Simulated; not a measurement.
# BaAgPS4, PBE with spin-orbit coupling: a self-consistent calculation at fixed positions

Program: an electronic-structure code (development build), plane waves with its own PAW datasets. The cell is a crystal's, with a point defect. It was generated, and needn't be a real material.

## Input

Lengths are in Å, energies in eV and positions fractional. Keys for the starting density, mixing and convergence are left out.

```yaml
crystal:
  lattice:
    - [-3.339719, 3.340223, 4.10235]
    - [3.339014, -3.337594, 4.099637]
    - [3.337065, 3.334941, -4.100211]
  atoms:
    - { symbol: Ba, position: [0.507148, 0.526689, 0.024978] }
    - { symbol: Ag, position: [0.768907, 0.234669, 0.505523] }
    - { symbol: P, position: [0.004932, 0.015321, 0.029839] }
    - { symbol: S, position: [0.3249, 0.325308, 0.374127] }
    - { symbol: S, position: [0.675527, 0.044368, 0.996349] }
    - { symbol: S, position: [0.91509, 0.934437, 0.608305] }
    - { symbol: S, position: [0.050489, 0.692376, 0.993685] }
kpoints:
  mp_grid: { grid: [4, 4, 4], shift: [0.0, 0.0, 0.0] }
magnetization:
  noncollinear: true
  spin_orbit: true
scf:
  occupations: { method: fermi_dirac, width: 0.0156 }
hamiltonian:
  pseudopotentials: { kind: paw_fr }
  xc: pbe
basis:
  ecutwfc: 420
```

## Result

- Free energy: -17916.5774 eV per cell, -2559.5111 eV per atom (its zero depends on the PAW datasets)
- Energy extrapolated to zero smearing: -17916.5774 eV per cell
- Valence electrons: 58
- k-points at the start of the run: 36
- Spin: spinor wavefunctions, with every site's spin moment under 0.01 μB

Electrons near each atom are the smooth valence density's integral over a sphere (radii in Å: Ba 1.40, Ag 1.40, P 1.39, S 1.32). The spheres may overlap, only waves up to 11 Å⁻¹ are summed, and the values aren't ionic charges.

| Atom | Electrons |
|---|---|
| Ba 1 | 7.33 |
| Ag 2 | 18.04 |
| P 3 | 5.51 |
| S 4 | 5.47 |
| S 5 | 5.48 |
| S 6 | 5.39 |
| S 7 | 5.50 |

Long-wave Fourier components of the smooth valence density, as its integral over the cell times exp(-iG·r), in electrons:

| h k l | d, Å | Re | Im |
|---|---|---|---|
| 1 0 0 | 5.179 | 2.99 | 17.3 |
| 1 0 -1 | 5.178 | 0.57 | -16.8 |
| 0 1 0 | 5.177 | 3.44 | -14.6 |
| 0 1 -1 | 5.176 | -0.14 | 16.8 |
| 1 -1 0 | 4.722 | -3.48 | 4.69 |
| 0 0 1 | 4.718 | -4.72 | -1.09 |
| 1 1 -1 | 4.101 | -8.12 | -0.33 |
| 1 -1 -1 | 3.338 | 10.8 | -0.88 |
| 1 -1 1 | 3.338 | 10.4 | -4.56 |
| 2 0 -1 | 3.097 | 18.5 | -11.5 |
| 1 1 0 | 3.096 | 17.5 | 8.72 |
| 0 2 -1 | 3.095 | 17.4 | -6.46 |
| 1 1 -2 | 3.095 | 18.3 | 10.6 |
| 2 -1 -1 | 2.807 | 0.70 | 6.05 |

This state isn't known to be the ground state.
